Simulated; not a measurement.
# Si5Tb2Al6, PBE: a self-consistent calculation at fixed positions

Program: an electronic-structure code (development build), plane waves with its own PAW datasets. The cell is a known structure type with other elements put in, then strained and with its atoms displaced. It was generated, and needn't be a real material.

## Input

Lengths are in Å, energies in eV and positions fractional. Keys for the starting density, mixing and convergence are left out.

```yaml
crystal:
  lattice:
    - [4.09961, -0.090659, 0.086855]
    - [-2.128318, 3.822098, 0.002927]
    - [-1.720637, 1.523235, 17.148791]
  atoms:
    - { symbol: Si, position: [0.027346, 0.986487, 0.003028] }
    - { symbol: Tb, position: [0.441192, 0.567463, 0.290874] }
    - { symbol: Tb, position: [0.567584, 0.462754, 0.69986] }
    - { symbol: Si, position: [0.084423, 0.822665, 0.415654] }
    - { symbol: Si, position: [0.831859, 0.118163, 0.584091] }
    - { symbol: Al, position: [0.641083, 0.275869, 0.046173] }
    - { symbol: Al, position: [0.318552, 0.669623, 0.960717] }
    - { symbol: Al, position: [0.810269, 0.162459, 0.437867] }
    - { symbol: Al, position: [0.216971, 0.812013, 0.555987] }
    - { symbol: Si, position: [0.675216, 0.220009, 0.203736] }
    - { symbol: Si, position: [0.25289, 0.732584, 0.806467] }
    - { symbol: Al, position: [0.0162, 0.919113, 0.154042] }
    - { symbol: Al, position: [0.981221, 0.085488, 0.844292] }
kpoints:
  mp_grid: { grid: [5, 5, 1], shift: [0.5, 0.0, 0.5] }
magnetization:
  spin_polarized: false
scf:
  occupations: { method: fermi_dirac }
  lower_state_search: "off"
hamiltonian:
  pseudopotentials: { kind: paw }
  xc: pbe
basis:
  ecutwfc: 420
```

## Result

- Free energy: -26283.1879 eV per cell, -2021.7837 eV per atom (its zero depends on the PAW datasets)
- Energy extrapolated to zero smearing: -26282.3063 eV per cell
- Valence electrons: 76
- k-points at the start of the run: 13
- Spin: not polarised

Electrons near each atom are the smooth valence density's integral over a sphere (radii in Å: Si 1.40, Tb 1.40, Al 1.40). The spheres may overlap, only waves up to 11 Å⁻¹ are summed, and the values aren't ionic charges.

| Atom | Electrons |
|---|---|
| Si 1 | 3.66 |
| Tb 2 | 16.90 |
| Tb 3 | 16.84 |
| Si 4 | 3.49 |
| Si 5 | 3.52 |
| Al 6 | 2.25 |
| Al 7 | 2.18 |
| Al 8 | 2.22 |
| Al 9 | 2.29 |
| Si 10 | 3.44 |
| Si 11 | 3.40 |
| Al 12 | 2.11 |
| Al 13 | 2.08 |

Long-wave Fourier components of the smooth valence density, as its integral over the cell times exp(-iG·r), in electrons:

| h k l | d, Å | Re | Im |
|---|---|---|---|
| 0 0 1 | 17.161 | -7.48 | -0.67 |
| 0 0 2 | 8.581 | -22.2 | -1.56 |
| 0 0 3 | 5.720 | 19.8 | 2.11 |
| 0 0 4 | 4.290 | 12.6 | 0.90 |
| 0 1 0 | 3.756 | -19.2 | 2.98 |
| 0 1 1 | 3.748 | 12.6 | -1.77 |
| 1 -1 -1 | 3.651 | -17.2 | -1.26 |
| 1 -1 0 | 3.643 | 16.5 | 0.87 |
| 0 1 -1 | 3.595 | 0.44 | 0.27 |
| 0 1 2 | 3.573 | 15.0 | -0.99 |
| 1 0 0 | 3.538 | -19.7 | 0.67 |
| 1 -1 -2 | 3.503 | -5.57 | -0.25 |
| 1 -1 1 | 3.482 | 9.77 | 0.28 |
| 1 0 -1 | 3.479 | 12.8 | -2.34 |

This state isn't known to be the ground state.
